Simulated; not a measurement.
# Lu2Al16Fe8, PBE: a self-consistent calculation at fixed positions

Program: an electronic-structure code (development build), plane waves with its own PAW datasets. The cell is a crystal's, with a point defect. It was generated, and needn't be a real material.

## Input

Lengths are in Å, energies in eV and positions fractional. Keys for the starting density, mixing and convergence are left out.

```yaml
crystal:
  lattice:
    - [-4.123654, 4.406232, 7.633004]
    - [4.353395, -4.331599, 2.633773]
    - [4.368376, 4.383897, 2.698326]
  atoms:
    - { symbol: Lu, position: [0.992793, 0.006596, 0.025048] }
    - { symbol: Lu, position: [0.497497, 0.503472, 0.999295] }
    - { symbol: Al, position: [0.393578, 0.131967, 0.767325] }
    - { symbol: Al, position: [0.845606, 0.649056, 0.81657] }
    - { symbol: Al, position: [0.264879, 0.477838, 0.772497] }
    - { symbol: Al, position: [0.750337, 0.961347, 0.786701] }
    - { symbol: Al, position: [0.146381, 0.357824, 0.204432] }
    - { symbol: Al, position: [0.648768, 0.859629, 0.184223] }
    - { symbol: Al, position: [0.260813, 0.040006, 0.256682] }
    - { symbol: Al, position: [0.750036, 0.534607, 0.23043] }
    - { symbol: Al, position: [0.352043, 0.67151, 0.34199] }
    - { symbol: Al, position: [0.824507, 0.161772, 0.336532] }
    - { symbol: Al, position: [0.009157, 0.662973, 0.332368] }
    - { symbol: Al, position: [0.506899, 0.161346, 0.309615] }
    - { symbol: Al, position: [0.171085, 0.822491, 0.683809] }
    - { symbol: Al, position: [0.668185, 0.360111, 0.655549] }
    - { symbol: Al, position: [0.990606, 0.344646, 0.656105] }
    - { symbol: Fe, position: [0.497164, 0.819128, 0.665173] }
    - { symbol: Fe, position: [0.004158, 0.98693, 0.525324] }
    - { symbol: Fe, position: [0.510593, 0.503537, 0.478784] }
    - { symbol: Fe, position: [0.246908, 0.757799, 0.004712] }
    - { symbol: Fe, position: [0.748897, 0.273135, 0.9922] }
    - { symbol: Al, position: [0.253378, 0.239627, 0.502859] }
    - { symbol: Fe, position: [0.746419, 0.757287, 0.496266] }
    - { symbol: Fe, position: [0.015495, 0.505478, 0.995034] }
    - { symbol: Fe, position: [0.503231, 0.015297, 0.003983] }
kpoints:
  mp_grid: { grid: [2, 3, 3], shift: [0.0, 0.0, 0.5] }
magnetization:
  spin_polarized: false
scf:
  occupations: { method: fermi_dirac }
  lower_state_search: "off"
hamiltonian:
  pseudopotentials: { kind: paw }
  xc: pbe
basis:
  ecutwfc: 420
```

## Result

- Free energy: -73914.1448 eV per cell, -2842.8517 eV per atom (its zero depends on the PAW datasets)
- Energy extrapolated to zero smearing: -73913.6871 eV per cell
- Valence electrons: 226
- k-points at the start of the run: 10
- Spin: not polarised

Electrons near each atom are the smooth valence density's integral over a sphere (radii in Å: Lu 1.40, Al 1.40, Fe 1.40). The spheres may overlap, only waves up to 11 Å⁻¹ are summed, and the values aren't ionic charges.

| Atom | Electrons |
|---|---|
| Lu 1 | 22.93 |
| Lu 2 | 23.00 |
| Al 3 | 2.44 |
| Al 4 | 2.48 |
| Al 5 | 2.43 |
| Al 6 | 2.47 |
| Al 7 | 2.38 |
| Al 8 | 2.51 |
| Al 9 | 2.57 |
| Al 10 | 2.57 |
| Al 11 | 2.28 |
| Al 12 | 2.19 |
| Al 13 | 2.24 |
| Al 14 | 2.41 |
| Al 15 | 2.32 |
| Al 16 | 2.34 |
| Al 17 | 2.18 |
| Fe 18 | 15.60 |
| Fe 19 | 15.94 |
| Fe 20 | 16.12 |
| Fe 21 | 15.91 |
| Fe 22 | 16.00 |
| Al 23 | 2.61 |
| Fe 24 | 15.93 |
| Fe 25 | 15.97 |
| Fe 26 | 16.06 |

Long-wave Fourier components of the smooth valence density, as its integral over the cell times exp(-iG·r), in electrons:

| h k l | d, Å | Re | Im |
|---|---|---|---|
| 1 0 0 | 8.639 | -14.4 | 13.6 |
| 1 0 1 | 6.303 | 6.51 | -22.3 |
| 0 1 0 | 6.214 | 4.13 | 25.2 |
| 0 0 1 | 6.130 | 46.4 | 7.74 |
| 1 -1 0 | 6.112 | 21.8 | 9.32 |
| 0 1 1 | 5.104 | -14.1 | -16.3 |
| 1 1 1 | 4.496 | 36.4 | 1.88 |
| 2 0 1 | 4.449 | 18.5 | 9.08 |
| 1 1 0 | 4.392 | 44.4 | -10.2 |
| 1 -1 1 | 4.357 | -58.2 | -12.7 |
| 2 0 0 | 4.320 | 60.9 | -3.54 |
| 1 -1 -1 | 4.300 | -40.0 | 3.41 |
| 2 -1 0 | 4.286 | 5.17 | 6.30 |
| 1 0 -1 | 4.270 | 6.61 | -3.12 |

This state isn't known to be the ground state.
